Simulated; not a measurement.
# Y2Cr2O8, a composed functional: a self-consistent calculation at fixed positions

Program: an electronic-structure code (development build), plane waves with its own PAW datasets. The cell is strained, with displaced atoms. It was generated, and needn't be a real material.

## Input

Lengths are in Å, energies in eV and positions fractional. Keys for the starting density, mixing and convergence are left out.

```yaml
crystal:
  lattice:
    - [-3.599392, 3.594892, 3.178456]
    - [3.52286, -3.563822, 3.056033]
    - [3.56901, 3.533439, -3.143107]
  atoms:
    - { symbol: "Y", position: [0.992347, 0.998457, 0.007273] }
    - { symbol: "Y", position: [0.75294, 0.267054, 0.495301] }
    - { symbol: Cr, position: [0.487885, 0.490089, 0.976628] }
    - { symbol: Cr, position: [0.242744, 0.759183, 0.503645] }
    - { symbol: O, position: [0.541684, 0.345896, 0.219015] }
    - { symbol: O, position: [0.072365, 0.392332, 0.303632] }
    - { symbol: O, position: [0.144692, 0.33314, 0.810833] }
    - { symbol: O, position: [0.070151, 0.772661, 0.687522] }
    - { symbol: O, position: [0.24238, 0.916457, 0.314775] }
    - { symbol: O, position: [0.672877, 0.495246, 0.832786] }
    - { symbol: O, position: [0.591692, 0.924607, 0.697782] }
    - { symbol: O, position: [0.655047, 0.833345, 0.175359] }
kpoints:
  mp_grid: { grid: [4, 4, 4], shift: [0.5, 0.5, 0.5] }
magnetization:
  spin_polarized: false
scf:
  occupations: { method: gaussian, width: 0.0459 }
  lower_state_search: "off"
hamiltonian:
  pseudopotentials: { kind: paw }
  xc: { exchange: r2scan, correlation: pbe }
basis:
  ecutwfc: 500
```

## Result

- Free energy: -19043.3908 eV per cell, -1586.9492 eV per atom (its zero depends on the PAW datasets)
- Energy extrapolated to zero smearing: -19043.3790 eV per cell
- Valence electrons: 98
- k-points at the start of the run: 32
- Spin: not polarised

Electrons near each atom are the smooth valence density's integral over a sphere (radii in Å: Y 1.40, Cr 1.40, O 0.95). The spheres may overlap, only waves up to 11 Å⁻¹ are summed, and the values aren't ionic charges.

| Atom | Electrons |
|---|---|
| Y 1 | 8.85 |
| Y 2 | 8.94 |
| Cr 3 | 16.61 |
| Cr 4 | 16.22 |
| O 5 | 5.72 |
| O 6 | 5.77 |
| O 7 | 5.81 |
| O 8 | 5.78 |
| O 9 | 5.83 |
| O 10 | 5.90 |
| O 11 | 5.76 |
| O 12 | 5.82 |

Long-wave Fourier components of the smooth valence density, as its integral over the cell times exp(-iG·r), in electrons:

| h k l | d, Å | Re | Im |
|---|---|---|---|
| 1 -1 0 | 5.048 | -0.45 | -1.92 |
| 0 0 1 | 5.006 | 0.30 | 0.87 |
| 1 0 -1 | 4.739 | -6.80 | 6.99 |
| 1 0 0 | 4.715 | -5.11 | -4.99 |
| 0 1 -1 | 4.669 | -4.66 | -4.29 |
| 0 1 0 | 4.625 | -6.37 | 5.68 |
| 1 -1 1 | 3.564 | 37.7 | 4.85 |
| 1 -1 -1 | 3.545 | 38.7 | 1.66 |
| 1 1 -1 | 3.116 | 0.88 | 1.34 |
| 2 -1 -1 | 2.867 | -11.6 | -10.4 |
| 2 -1 0 | 2.866 | -9.84 | 10.5 |
| 1 0 -2 | 2.841 | -8.14 | -5.69 |
| 0 1 -2 | 2.831 | -11.8 | 14.7 |
| 1 0 1 | 2.826 | -9.63 | 10.1 |

This state isn't known to be the ground state.
